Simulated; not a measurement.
# Si2SrPd2, PBE: a self-consistent calculation at fixed positions

Program: an electronic-structure code (development build), plane waves with its own PAW datasets. The cell matches entry 1538944 of the Crystallography Open Database, at 0.996 times its volume per atom.

## Input

Lengths are in Å, energies in eV and positions fractional. Keys for the starting density, mixing and convergence are left out.

```yaml
crystal:
  lattice:
    - [-2.15208236, 2.15208236, 4.93131447]
    - [2.15208236, -2.15208236, 4.93131447]
    - [2.15208236, 2.15208236, -4.93131447]
  atoms:
    - { symbol: Si, position: [0.375, 0.375, 0.0] }
    - { symbol: Si, position: [0.625, 0.625, 0.0] }
    - { symbol: Sr, position: [0.0, 0.0, 0.0] }
    - { symbol: Pd, position: [0.75, 0.25, 0.5] }
    - { symbol: Pd, position: [0.25, 0.75, 0.5] }
kpoints:
  mp_grid: { grid: [5, 5, 6], shift: [0.0, 0.0, 0.0] }
magnetization:
  spin_polarized: false
scf:
  occupations: { method: gaussian, width: 0.1051 }
hamiltonian:
  pseudopotentials: { kind: paw }
  xc: pbe
basis:
  ecutwfc: 420
```

## Result

- Free energy: -18765.2265 eV per cell, -3753.0453 eV per atom (its zero depends on the PAW datasets)
- Energy extrapolated to zero smearing: -18765.2180 eV per cell
- Valence electrons: 54
- k-points at the start of the run: 48
- Spin: not polarised

Electrons near each atom are the smooth valence density's integral over a sphere (radii in Å: Si 1.40, Sr 1.40, Pd 1.40). The spheres may overlap, only waves up to 11 Å⁻¹ are summed, and the values aren't ionic charges.

| Atom | Electrons |
|---|---|
| Si 1 | 3.54 |
| Si 2 | 3.54 |
| Sr 3 | 8.11 |
| Pd 4 | 17.48 |
| Pd 5 | 17.48 |

Long-wave Fourier components of the smooth valence density, as its integral over the cell times exp(-iG·r), in electrons:

| h k l | d, Å | Re | Im |
|---|---|---|---|
| 1 1 -1 | 4.931 | -23.2 | 0.00 |
| 0 1 0 | 3.945 | 3.39 | 0.00 |
| 0 1 -1 | 3.945 | 3.39 | 0.00 |
| 1 0 0 | 3.945 | 3.39 | 0.00 |
| 1 0 -1 | 3.945 | 3.39 | 0.00 |
| 0 0 1 | 3.043 | -16.6 | 0.00 |
| 1 -1 0 | 3.043 | -16.7 | 0.00 |
| 1 2 -2 | 2.613 | 4.72 | 0.00 |
| 1 2 -1 | 2.613 | 4.72 | 0.00 |
| 2 1 -2 | 2.613 | 4.72 | 0.00 |
| 2 1 -1 | 2.613 | 4.72 | 0.00 |
| 0 2 -1 | 2.590 | 24.2 | 0.00 |
| 1 1 0 | 2.590 | 24.2 | 0.00 |
| 1 1 -2 | 2.590 | 24.2 | 0.00 |

This state isn't known to be the ground state.
